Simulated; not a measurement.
# SiAu2Se4Cd, a composed functional: a self-consistent calculation at fixed positions

Program: an electronic-structure code (development build), plane waves with its own PAW datasets. The cell is a known structure type with other elements put in, at an estimated volume, with no exact symmetry. It was generated, and needn't be a real material.

## Input

Lengths are in Å, energies in eV and positions fractional. Keys for the starting density, mixing and convergence are left out.

```yaml
crystal:
  lattice:
    - [0.01432199, 5.76764004, 0.00112403]
    - [5.77296979, 0.01432199, -0.00216805]
    - [2.89573048, 2.88989995, -5.53812867]
  atoms:
    - { symbol: Si, position: [0.51103, 0.48497, 0.052325] }
    - { symbol: Au, position: [0.252079, 0.738855, 0.522454] }
    - { symbol: Au, position: [0.776192, 0.3026, 0.514824] }
    - { symbol: Se, position: [0.370786, 0.434247, 0.673975] }
    - { symbol: Se, position: [0.616654, 0.136392, 0.273529] }
    - { symbol: Se, position: [0.88363, 0.917183, 0.718185] }
    - { symbol: Se, position: [0.092744, 0.569134, 0.290137] }
    - { symbol: Cd, position: [0.96759, 0.993921, 0.01312] }
kpoints:
  mp_grid: { grid: [4, 4, 3], shift: [0.5, 0.0, 0.5] }
magnetization:
  spin_polarized: false
scf:
  occupations: { method: fermi_dirac, width: 0.0969 }
  lower_state_search: "off"
hamiltonian:
  pseudopotentials: { kind: paw }
  xc: { exchange: b88, correlation: lda }
total_charge: -2
basis:
  ecutwfc: 420
```

## Result

- Free energy: -57590.4061 eV per cell, -7198.8008 eV per atom (its zero depends on the PAW datasets)
- Energy extrapolated to zero smearing: -57590.3681 eV per cell
- Valence electrons: 128
- k-points at the start of the run: 24
- Spin: not polarised

Electrons near each atom are the smooth valence density's integral over a sphere (radii in Å: Si 1.40, Au 1.40, Se 1.40, Cd 1.40). The spheres may overlap, only waves up to 11 Å⁻¹ are summed, and the values aren't ionic charges.

| Atom | Electrons |
|---|---|
| Si 1 | 3.43 |
| Au 2 | 18.84 |
| Au 3 | 18.93 |
| Se 4 | 16.54 |
| Se 5 | 15.53 |
| Se 6 | 15.55 |
| Se 7 | 16.47 |
| Cd 8 | 19.00 |

Long-wave Fourier components of the smooth valence density, as its integral over the cell times exp(-iG·r), in electrons:

| h k l | d, Å | Re | Im |
|---|---|---|---|
| 0 0 1 | 5.538 | -27.2 | 0.35 |
| 0 1 1 | 5.121 | 18.7 | 3.41 |
| 0 1 0 | 5.118 | 4.03 | -2.07 |
| 1 0 0 | 5.116 | 18.6 | 4.20 |
| 1 0 1 | 5.115 | 15.6 | 7.29 |
| 1 1 1 | 4.090 | -9.41 | 12.7 |
| 1 -1 0 | 4.070 | -12.0 | 9.08 |
| 1 1 2 | 3.291 | 42.0 | -54.0 |
| 1 1 0 | 3.290 | 40.7 | 41.5 |
| 1 -1 -1 | 3.281 | 43.6 | -38.2 |
| 1 -1 1 | 3.278 | 31.6 | 39.0 |
| 0 1 2 | 3.111 | 6.75 | 3.38 |
| 1 0 -1 | 3.110 | 9.05 | 5.73 |
| 0 1 -1 | 3.109 | 27.5 | -0.83 |

This state isn't known to be the ground state.
